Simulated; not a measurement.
# Cl6Cs2Ag2, a composed functional: a self-consistent calculation at fixed positions

Program: an electronic-structure code (development build), plane waves with its own PAW datasets. The cell is strained, with displaced atoms. It was generated, and needn't be a real material.

## Input

Lengths are in Å, energies in eV and positions fractional. Keys for the starting density, mixing and convergence are left out.

```yaml
crystal:
  lattice:
    - [-0.004109, 7.349302, 0.01906]
    - [7.322012, -0.004109, 0.006153]
    - [3.654341, 3.658314, -5.46422]
  atoms:
    - { symbol: Cl, position: [0.248663, 0.197847, 0.993286] }
    - { symbol: Cl, position: [0.270861, 0.825342, 0.916154] }
    - { symbol: Cl, position: [0.766661, 0.753021, 0.042897] }
    - { symbol: Cl, position: [0.739283, 0.204911, 0.030958] }
    - { symbol: Cs, position: [0.740699, 0.238095, 0.491304] }
    - { symbol: Cs, position: [0.225439, 0.738268, 0.562569] }
    - { symbol: Ag, position: [0.502525, 0.469059, 0.03266] }
    - { symbol: Ag, position: [0.997668, 0.950916, 0.009594] }
    - { symbol: Cl, position: [0.278727, 0.273893, 0.451167] }
    - { symbol: Cl, position: [0.692803, 0.704246, 0.568943] }
kpoints:
  mp_grid: { grid: [3, 3, 4], shift: [0.5, 0.5, 0.0] }
magnetization:
  spin_polarized: false
scf:
  occupations: { method: fermi_dirac }
  lower_state_search: "off"
hamiltonian:
  pseudopotentials: { kind: paw }
  xc: { exchange: r2scan, correlation: pbe }
basis:
  ecutwfc: 500
```

## Result

- Free energy: -33091.4907 eV per cell, -3309.1491 eV per atom (its zero depends on the PAW datasets)
- Energy extrapolated to zero smearing: -33091.4739 eV per cell
- Valence electrons: 98
- k-points at the start of the run: 19
- Spin: not polarised

Electrons near each atom are the smooth valence density's integral over a sphere (radii in Å: Cl 1.28, Cs 1.40, Ag 1.40). The spheres may overlap, only waves up to 11 Å⁻¹ are summed, and the values aren't ionic charges.

| Atom | Electrons |
|---|---|
| Cl 1 | 6.19 |
| Cl 2 | 6.37 |
| Cl 3 | 6.45 |
| Cl 4 | 6.20 |
| Cs 5 | 6.69 |
| Cs 6 | 6.70 |
| Ag 7 | 17.94 |
| Ag 8 | 18.40 |
| Cl 9 | 6.29 |
| Cl 10 | 6.22 |

Long-wave Fourier components of the smooth valence density, as its integral over the cell times exp(-iG·r), in electrons:

| h k l | d, Å | Re | Im |
|---|---|---|---|
| 1 0 0 | 6.118 | -3.17 | 0.29 |
| 0 1 0 | 6.092 | 3.30 | 1.49 |
| 1 0 1 | 6.088 | 7.00 | 2.75 |
| 0 1 1 | 6.082 | -1.24 | 4.64 |
| 0 0 1 | 5.477 | 31.7 | -1.13 |
| 1 -1 0 | 5.190 | 30.9 | -11.2 |
| 1 1 1 | 5.184 | 32.0 | 5.22 |
| 1 1 0 | 3.774 | 27.4 | 5.45 |
| 1 -1 -1 | 3.772 | 27.7 | -2.28 |
| 1 -1 1 | 3.763 | 27.7 | -16.1 |
| 1 1 2 | 3.756 | 27.8 | 0.78 |
| 2 0 1 | 3.675 | 27.8 | -1.51 |
| 0 2 1 | 3.661 | 27.1 | 9.21 |
| 1 0 -1 | 3.277 | -1.13 | -0.71 |

This state isn't known to be the ground state.
